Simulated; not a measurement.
# Ba2V2Cl6, PBEsol with on-site exact exchange: a self-consistent calculation at fixed positions

Program: an electronic-structure code (development build), plane waves with its own PAW datasets. The cell is a known structure type with other elements put in, at an estimated volume. It was generated, and needn't be a real material.

## Input

Lengths are in Å, energies in eV and positions fractional. Keys for the starting density, mixing and convergence are left out.

```yaml
crystal:
  lattice:
    - [4.83244998, 0.0, 0.0]
    - [0.0137459, 4.83242583, 0.0]
    - [0.02749181, 0.02741937, 9.66482751]
  atoms:
    - { symbol: Ba, position: [0.0, 0.0, 0.0] }
    - { symbol: Ba, position: [0.0, 0.0, 0.5] }
    - { symbol: V, position: [0.4845, 0.4845, 0.24225], spin: 2.0 }
    - { symbol: V, position: [0.4845, 0.4845, 0.74225], spin: 2.0 }
    - { symbol: Cl, position: [0.5086, 0.5086, 0.00875] }
    - { symbol: Cl, position: [0.5086, 0.5086, 0.50875] }
    - { symbol: Cl, position: [0.0175, 0.5086, 0.2543] }
    - { symbol: Cl, position: [0.0175, 0.5086, 0.7543] }
    - { symbol: Cl, position: [0.5086, 0.0175, 0.2543] }
    - { symbol: Cl, position: [0.5086, 0.0175, 0.7543] }
kpoints:
  mp_grid: { grid: [4, 4, 2], shift: [0.0, 0.0, 0.5] }
magnetization:
  spin_polarized: true
scf:
  occupations: { method: fermi_dirac }
  lower_state_search: full
hamiltonian:
  pseudopotentials: { kind: paw }
  xc: pbesol
  hubbard:
    projectors: all-electron-ortho-atomic
    sites: [{ species: V, l: d, exx: { coeff: 0.21 } }]
basis:
  ecutwfc: 420
```

## Result

- Free energy: -23867.6298 eV per cell, -2386.7630 eV per atom (its zero depends on the PAW datasets)
- Energy extrapolated to zero smearing: -23867.5555 eV per cell
- Valence electrons: 88
- k-points at the start of the run: 16 (the crystal's symmetry wasn't imposed)
- Spin: collinear
- Total spin moment of the cell: about 0.0 μB

Electrons near each atom are the smooth valence density's integral over a sphere (radii in Å: Ba 1.40, V 1.40, Cl 1.28). The spheres may overlap, only waves up to 11 Å⁻¹ are summed, and the values aren't ionic charges. The spin moments are the program's own, from other spheres that don't overlap.

| Atom | Electrons | Spin moment, μB |
|---|---|---|
| Ba 1 | 7.34 | 0.00 |
| Ba 2 | 7.34 | 0.00 |
| V 3 | 12.41 | -2.44 |
| V 4 | 12.41 | 2.44 |
| Cl 5 | 6.34 | -0.01 |
| Cl 6 | 6.34 | 0.01 |
| Cl 7 | 6.34 | -0.02 |
| Cl 8 | 6.34 | 0.02 |
| Cl 9 | 6.34 | -0.02 |
| Cl 10 | 6.34 | 0.02 |

Long-wave Fourier components of the smooth valence density, as its integral over the cell times exp(-iG·r), in electrons:

| h k l | d, Å | Re | Im |
|---|---|---|---|
| 0 0 2 | 4.832 | -19.7 | -2.13 |
| 1 0 0 | 4.832 | -19.6 | -2.11 |
| 0 1 0 | 4.832 | -19.6 | -2.11 |
| 1 0 2 | 3.422 | 18.2 | 5.46 |
| 0 1 2 | 3.422 | 18.2 | 5.46 |
| 1 1 0 | 3.422 | 18.1 | 5.43 |
| 1 0 -2 | 3.412 | 18.4 | -0.02 |
| 1 -1 0 | 3.412 | 18.3 | 0.00 |
| 0 1 -2 | 3.412 | 18.4 | -0.02 |
| 1 1 2 | 2.798 | 9.05 | -8.86 |
| 1 -1 -2 | 2.787 | 8.66 | 2.99 |
| 1 1 -2 | 2.787 | 8.66 | -2.95 |
| 1 -1 2 | 2.787 | 8.66 | -2.99 |
| 0 0 4 | 2.416 | 32.3 | 0.71 |

This state isn't known to be the ground state.
